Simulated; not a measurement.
# NaCrS2, ωPBEh: a self-consistent calculation at fixed positions

Program: an electronic-structure code (development build), plane waves with its own PAW datasets. The cell is a known structure type with other elements put in, then strained and with its atoms displaced. It was generated, and needn't be a real material.

## Input

Lengths are in Å, energies in eV and positions fractional. Keys for the starting density, mixing and convergence are left out.

```yaml
crystal:
  lattice:
    - [1.761341, 3.051502, -0.019058]
    - [-1.759916, 3.050679, 0.002577]
    - [-0.039577, -2.051259, 6.387133]
  atoms:
    - { symbol: Na, position: [0.559232, 0.505572, 0.492613] }
    - { symbol: Cr, position: [0.028995, 0.022947, 0.01396] }
    - { symbol: S, position: [0.290443, 0.34977, 0.8069] }
    - { symbol: S, position: [0.706512, 0.726093, 0.182434] }
kpoints:
  mp_grid: { grid: [4, 4, 2], shift: [0, 0, 0] }
magnetization:
  spin_polarized: false
scf:
  occupations: { method: gaussian, width: 0.0498 }
hamiltonian:
  pseudopotentials: { kind: paw }
  xc: wpbeh
basis:
  ecutwfc: 420
```

## Result

The hybrid ran on the mesh above. Its free energy and density were then corrected to a 6×6×3 mesh, by adding the change that a PBE run showed between the two meshes.

- Free energy: -6672.3442 eV per cell, -1668.0861 eV per atom (its zero depends on the PAW datasets)
- Valence electrons: 35
- k-points at the start of the run: 20
- Spin: not polarised

Electrons near each atom are the smooth valence density's integral over a sphere (radii in Å: Na 1.40, Cr 1.40, S 1.32). The spheres may overlap, only waves up to 11 Å⁻¹ are summed, and the values aren't ionic charges.

| Atom | Electrons |
|---|---|
| Na 1 | 8.33 |
| Cr 2 | 13.70 |
| S 3 | 5.47 |
| S 4 | 5.63 |

Long-wave Fourier components of the smooth valence density, as the integral over the cell of the density times exp(-iG·r), in electrons:

| h k l | d, Å | Re | Im |
|---|---|---|---|
| 0 0 1 | 6.381 | 8.22 | -1.32 |
| 0 0 2 | 3.191 | 12.1 | -1.36 |
| 1 1 -1 | 3.016 | 4.45 | 0.34 |
| 0 1 0 | 3.015 | 0.58 | -0.61 |
| 1 0 0 | 3.006 | 1.57 | 0.73 |
| 1 0 -1 | 2.918 | 10.1 | -3.46 |
| 1 1 0 | 2.902 | 10.7 | -4.63 |
| 0 1 -1 | 2.899 | 10.8 | 0.34 |
| 0 1 1 | 2.581 | 17.1 | -2.39 |
| 1 1 -2 | 2.579 | 17.5 | -5.38 |
| 1 0 1 | 2.557 | 16.8 | -4.06 |
| 1 0 -2 | 2.401 | 1.03 | 2.70 |
| 1 1 1 | 2.380 | -1.08 | -0.52 |
| 0 1 -2 | 2.376 | 0.78 | 1.36 |

This state isn't known to be the ground state. Spin polarisation was switched off, and a magnetic state may lie much lower.
